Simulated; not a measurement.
# O7Ba2Os, PBEsol: a self-consistent calculation at fixed positions

Program: an electronic-structure code (development build), plane waves with its own PAW datasets. The cell is disordered. It was generated, and needn't be a real material.

## Input

Lengths are in Å, energies in eV and positions fractional. Keys for the starting density, mixing and convergence are left out.

```yaml
crystal:
  lattice:
    - [5.364305, -0.633911, 0.136606]
    - [-0.170132, 4.876538, 0.096456]
    - [-0.889469, -0.115427, 5.386581]
  atoms:
    - { symbol: O, position: [0.931601, 0.15065, 0.872872] }
    - { symbol: Ba, position: [0.054106, 0.004583, 0.335279] }
    - { symbol: Ba, position: [0.644065, 0.433639, 0.550266] }
    - { symbol: Os, position: [0.528236, 0.756582, 0.028444] }
    - { symbol: O, position: [0.526936, 0.914338, 0.403068] }
    - { symbol: O, position: [0.21113, 0.485567, 0.813084] }
    - { symbol: O, position: [0.687833, 0.940047, 0.707721] }
    - { symbol: O, position: [0.242096, 0.141503, 0.844057] }
    - { symbol: O, position: [0.087205, 0.808668, 0.870094] }
    - { symbol: O, position: [0.815367, 0.413397, 0.077678] }
kpoints:
  mp_grid: { grid: [4, 4, 4], shift: [0.0, 0.0, 0.0] }
magnetization:
  spin_polarized: false
scf:
  occupations: { method: fermi_dirac, width: 0.1105 }
  lower_state_search: "off"
hamiltonian:
  pseudopotentials: { kind: paw }
  xc: pbesol
basis:
  ecutwfc: 420
```

## Result

- Free energy: -26885.2845 eV per cell, -2688.5285 eV per atom (its zero depends on the PAW datasets)
- Energy extrapolated to zero smearing: -26885.1490 eV per cell
- Valence electrons: 78
- k-points at the start of the run: 36
- Spin: not polarised

Electrons near each atom are the smooth valence density's integral over a sphere (radii in Å: O 0.95, Ba 1.40, Os 1.40). The spheres may overlap, only waves up to 11 Å⁻¹ are summed, and the values aren't ionic charges.

| Atom | Electrons |
|---|---|
| O 1 | 5.42 |
| Ba 2 | 7.41 |
| Ba 3 | 7.47 |
| Os 4 | 14.44 |
| O 5 | 5.56 |
| O 6 | 5.43 |
| O 7 | 5.52 |
| O 8 | 5.44 |
| O 9 | 5.40 |
| O 10 | 5.39 |

Long-wave Fourier components of the smooth valence density, as its integral over the cell times exp(-iG·r), in electrons:

| h k l | d, Å | Re | Im |
|---|---|---|---|
| 0 0 1 | 5.410 | 14.6 | 10.8 |
| 1 0 0 | 5.292 | -4.89 | 5.23 |
| 0 1 0 | 4.824 | 8.96 | 7.86 |
| 1 0 -1 | 4.068 | -2.16 | -8.31 |
| 1 -1 0 | 3.870 | 2.72 | 11.6 |
| 0 1 -1 | 3.631 | -7.24 | 5.88 |
| 0 1 1 | 3.571 | 0.39 | 5.38 |
| 1 0 1 | 3.551 | 7.81 | 1.29 |
| 1 1 0 | 3.322 | 1.04 | -14.2 |
| 1 -1 -1 | 3.284 | 3.73 | 5.02 |
| 1 -1 1 | 3.028 | -3.75 | 10.1 |
| 1 1 -1 | 2.961 | 10.7 | -8.19 |
| 1 1 1 | 2.717 | -7.88 | -9.62 |
| 0 0 2 | 2.705 | 4.01 | 10.5 |

This state isn't known to be the ground state.
